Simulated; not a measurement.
# U4Co4, r2SCAN +U: a self-consistent calculation at fixed positions

Program: an electronic-structure code (development build), plane waves with its own PAW datasets. The cell matches entry 2310270 of the Crystallography Open Database, at 1.000 times its volume per atom.

## Input

Lengths are in Å, energies in eV and positions fractional. Keys for the starting density, mixing and convergence are left out.

```yaml
crystal:
  lattice:
    - [-3.17785, 3.17785, 3.17785]
    - [3.17785, -3.17785, 3.17785]
    - [3.17785, 3.17785, -3.17785]
  atoms:
    - { symbol: U, position: [0.0694, 0.0694, 0.0694], spin: 2.0 }
    - { symbol: U, position: [0.5, 0.0, 0.4306], spin: 2.0 }
    - { symbol: U, position: [0.4306, 0.5, 0.0], spin: 2.0 }
    - { symbol: U, position: [0.0, 0.4306, 0.5], spin: 2.0 }
    - { symbol: Co, position: [0.588, 0.588, 0.588], spin: 3.0 }
    - { symbol: Co, position: [0.5, 0.0, 0.912], spin: 3.0 }
    - { symbol: Co, position: [0.912, 0.5, 0.0], spin: 3.0 }
    - { symbol: Co, position: [0.0, 0.912, 0.5], spin: 3.0 }
kpoints:
  mp_grid: { grid: [4, 4, 4], shift: [0.0, 0.0, 0.0] }
magnetization:
  spin_polarized: true
scf:
  occupations: { method: fermi_dirac }
hamiltonian:
  pseudopotentials: { kind: paw }
  xc: r2scan
  hubbard:
    projectors: all-electron-ortho-atomic
    sites:
      - { species: Co, l: d, u_eff: 1.18 }
      - { species: U, l: f, u_eff: 3.91 }
basis:
  ecutwfc: 500
```

## Result

- Free energy: -76908.1552 eV per cell, -9613.5194 eV per atom (its zero depends on the PAW datasets)
- Energy extrapolated to zero smearing: -76908.0498 eV per cell
- Valence electrons: 124
- k-points at the start of the run: 36 (the crystal's symmetry wasn't imposed)
- Spin: collinear
- Total spin moment of the cell: about -5.6 μB

Electrons near each atom are the smooth valence density's integral over a sphere (radii in Å: U 1.40, Co 1.39). The spheres may overlap, only waves up to 11 Å⁻¹ are summed, and the values aren't ionic charges. The spin moments are the program's own, from other spheres that don't overlap.

| Atom | Electrons | Spin moment, μB |
|---|---|---|
| U 1 | 11.46 | -2.31 |
| U 2 | 11.46 | -2.31 |
| U 3 | 11.46 | -2.31 |
| U 4 | 11.46 | -2.31 |
| Co 5 | 17.07 | 1.45 |
| Co 6 | 17.07 | 1.45 |
| Co 7 | 17.07 | 1.45 |
| Co 8 | 17.07 | 1.45 |

Long-wave Fourier components of the smooth valence density, as the integral over the cell of the density times exp(-iG·r), in electrons:

| h k l | d, Å | Re | Im |
|---|---|---|---|
| 0 0 1 | 4.494 | 0.00 | 7.82 |
| 0 1 0 | 4.494 | 0.00 | 7.82 |
| 0 1 -1 | 4.494 | 0.00 | -7.82 |
| 1 0 0 | 4.494 | 0.00 | 7.82 |
| 1 0 -1 | 4.494 | 0.00 | 7.82 |
| 1 -1 0 | 4.494 | 0.00 | -7.82 |
| 1 1 -1 | 3.178 | -22.3 | 0.00 |
| 1 -1 1 | 3.178 | -22.3 | 0.00 |
| 1 -1 -1 | 3.178 | -22.3 | 0.00 |
| 0 1 1 | 2.595 | -7.95 | -13.6 |
| 0 1 -2 | 2.595 | -7.95 | -13.6 |
| 0 2 -1 | 2.595 | 7.95 | -13.6 |
| 1 0 1 | 2.595 | -7.95 | -13.6 |
| 1 0 -2 | 2.595 | 7.95 | 13.6 |

This state isn't known to be the ground state. An open f shell has many self-consistent states, and a run often ends in a higher one.
